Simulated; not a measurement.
# O4Se4La4Cu4, PBE +U: a self-consistent calculation at fixed positions

Program: an electronic-structure code (development build), plane waves with its own PAW datasets. The cell is a known structure type with other elements put in, at an estimated volume. It was generated, and needn't be a real material.

## Input

Lengths are in Å, energies in eV and positions fractional. Keys for the starting density, mixing and convergence are left out.

```yaml
crystal:
  lattice:
    - [4.11785569, 4.11785569, 0.0]
    - [0.0, 4.11785569, 8.77661419]
    - [4.11785569, 0.0, 8.77661419]
  atoms:
    - { symbol: O, position: [0.0, 0.75, 0.25] }
    - { symbol: O, position: [0.5, 0.25, 0.75] }
    - { symbol: O, position: [0.0, 0.25, 0.75] }
    - { symbol: O, position: [0.5, 0.75, 0.25] }
    - { symbol: Se, position: [0.4195, 0.8305, 0.8305] }
    - { symbol: Se, position: [0.9195, 0.3305, 0.3305] }
    - { symbol: Se, position: [0.0805, 0.6695, 0.6695] }
    - { symbol: Se, position: [0.5805, 0.1695, 0.1695] }
    - { symbol: La, position: [0.1761, 0.0739, 0.0739] }
    - { symbol: La, position: [0.6761, 0.5739, 0.5739] }
    - { symbol: La, position: [0.3239, 0.4261, 0.4261] }
    - { symbol: La, position: [0.8239, 0.9261, 0.9261] }
    - { symbol: Cu, position: [0.25, 0.5, 0.0] }
    - { symbol: Cu, position: [0.75, 0.0, 0.5] }
    - { symbol: Cu, position: [0.25, 0.0, 0.5] }
    - { symbol: Cu, position: [0.75, 0.5, 0.0] }
kpoints:
  mp_grid: { grid: [3, 3, 3], shift: [0.0, 0.0, 0.0] }
magnetization:
  spin_polarized: true
scf:
  occupations: { method: fermi_dirac }
hamiltonian:
  pseudopotentials: { kind: paw }
  xc: pbe
  hubbard:
    projectors: all-electron-ortho-atomic
    sites: [{ species: Cu, l: d, u_eff: 5.07 }]
total_charge: -2
basis:
  ecutwfc: 420
```

## Result

- Free energy: -75640.8688 eV per cell, -4727.5543 eV per atom (its zero depends on the PAW datasets)
- Energy extrapolated to zero smearing: -75640.7090 eV per cell
- Valence electrons: 210
- k-points at the start of the run: 6
- Spin: collinear, with every site's spin moment under 0.01 μB

Electrons near each atom are the smooth valence density's integral over a sphere (radii in Å: O 0.95, Se 1.40, La 1.40, Cu 1.40). The spheres may overlap, only waves up to 11 Å⁻¹ are summed, and the values aren't ionic charges.

| Atom | Electrons |
|---|---|
| O 1 | 5.70 |
| O 2 | 5.70 |
| O 3 | 5.70 |
| O 4 | 5.70 |
| Se 5 | 15.26 |
| Se 6 | 15.26 |
| Se 7 | 15.26 |
| Se 8 | 15.26 |
| La 9 | 8.33 |
| La 10 | 8.33 |
| La 11 | 8.33 |
| La 12 | 8.33 |
| Cu 13 | 18.64 |
| Cu 14 | 18.64 |
| Cu 15 | 18.64 |
| Cu 16 | 18.64 |

Long-wave Fourier components of the smooth valence density, as its integral over the cell times exp(-iG·r), in electrons:

| h k l | d, Å | Re | Im |
|---|---|---|---|
| 0 1 1 | 8.777 | -59.3 | 0.00 |
| 0 2 2 | 4.388 | 57.5 | 0.00 |
| 1 0 -1 | 3.728 | -24.2 | 0.00 |
| 1 1 2 | 3.728 | 24.2 | 0.00 |
| 1 -1 0 | 3.728 | -24.2 | 0.00 |
| 1 2 1 | 3.728 | 24.2 | 0.00 |
| 1 2 3 | 3.003 | -54.8 | 0.00 |
| 1 3 2 | 3.003 | -54.8 | 0.00 |
| 1 -2 -1 | 3.003 | 54.8 | 0.00 |
| 1 -1 -2 | 3.003 | 54.8 | 0.00 |
| 0 3 3 | 2.925 | -11.7 | 0.00 |
| 0 1 -1 | 2.912 | -17.5 | 0.00 |
| 2 1 1 | 2.912 | 17.5 | 0.00 |
| 0 0 2 | 2.764 | 25.6 | 0.00 |

This state isn't known to be the ground state.
